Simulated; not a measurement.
# O6Au4, PBE: a self-consistent calculation at fixed positions

Program: an electronic-structure code (development build), plane waves with its own PAW datasets. The cell is a slab in vacuum. It was generated, and needn't be a real material.

## Input

Lengths are in Å, energies in eV and positions fractional. Keys for the starting density, mixing and convergence are left out.

```yaml
crystal:
  lattice:
    - [3.922337, 0.0, 0.0]
    - [1.595294, 5.448374, 0.0]
    - [0.0, 0.0, 24.1518925]
  atoms:
    - { symbol: O, position: [0.187794, 0.056558, 0.56580916] }
    - { symbol: O, position: [0.188242, 0.519445, 0.4342763] }
    - { symbol: O, position: [0.221325, 0.599633, 0.60926964] }
    - { symbol: O, position: [0.752826, 0.516251, 0.52152682] }
    - { symbol: O, position: [0.233241, 0.038163, 0.39073036] }
    - { symbol: O, position: [0.767072, 0.998494, 0.47719471] }
    - { symbol: Au, position: [0.006882, 0.785495, 0.54172423] }
    - { symbol: Au, position: [0.743068, 0.32699, 0.59201903] }
    - { symbol: Au, position: [0.010149, 0.251595, 0.45731399] }
    - { symbol: Au, position: [0.734419, 0.779254, 0.40776906] }
kpoints:
  mp_grid: { grid: [5, 4, 1], shift: [0.5, 0.0, 0.0] }
magnetization:
  spin_polarized: false
scf:
  occupations: { method: fermi_dirac }
hamiltonian:
  pseudopotentials: { kind: paw }
  xc: pbe
basis:
  ecutwfc: 420
efield:
  axis: 3
  dipole_correction: true
```

## Result

- Free energy: -55984.0002 eV per cell, -5598.4000 eV per atom (its zero depends on the PAW datasets)
- Energy extrapolated to zero smearing: -55983.9205 eV per cell
- Valence electrons: 112
- k-points at the start of the run: 11
- Spin: not polarised

Electrons near each atom are the smooth valence density's integral over a sphere (radii in Å: O 0.95, Au 1.40). The spheres may overlap, only waves up to 11 Å⁻¹ are summed, and the values aren't ionic charges.

| Atom | Electrons |
|---|---|
| O 1 | 5.54 |
| O 2 | 5.56 |
| O 3 | 5.46 |
| O 4 | 5.54 |
| O 5 | 5.45 |
| O 6 | 5.61 |
| Au 7 | 18.09 |
| Au 8 | 17.72 |
| Au 9 | 18.07 |
| Au 10 | 17.70 |

Long-wave Fourier components of the smooth valence density, as the integral over the cell of the density times exp(-iG·r), in electrons:

| h k l | d, Å | Re | Im |
|---|---|---|---|
| 0 0 1 | 24.152 | -99.8 | -0.18 |
| 0 0 2 | 12.076 | 67.9 | 0.30 |
| 0 0 3 | 8.051 | -27.6 | -0.33 |
| 0 0 4 | 6.038 | -8.10 | 0.28 |
| 0 1 0 | 5.448 | -0.52 | 2.50 |
| 0 1 1 | 5.315 | 6.08 | -10.1 |
| 0 1 -1 | 5.315 | -5.89 | 6.29 |
| 0 1 2 | 4.966 | -7.30 | 12.6 |
| 0 1 -2 | 4.966 | 9.33 | -11.7 |
| 0 0 5 | 4.830 | 29.6 | -0.18 |
| 0 1 3 | 4.512 | 2.49 | -8.87 |
| 0 1 -3 | 4.512 | -7.20 | 11.1 |
| 0 1 4 | 4.045 | 7.54 | 0.90 |
| 0 1 -4 | 4.045 | -0.79 | -4.82 |

This state isn't known to be the ground state.
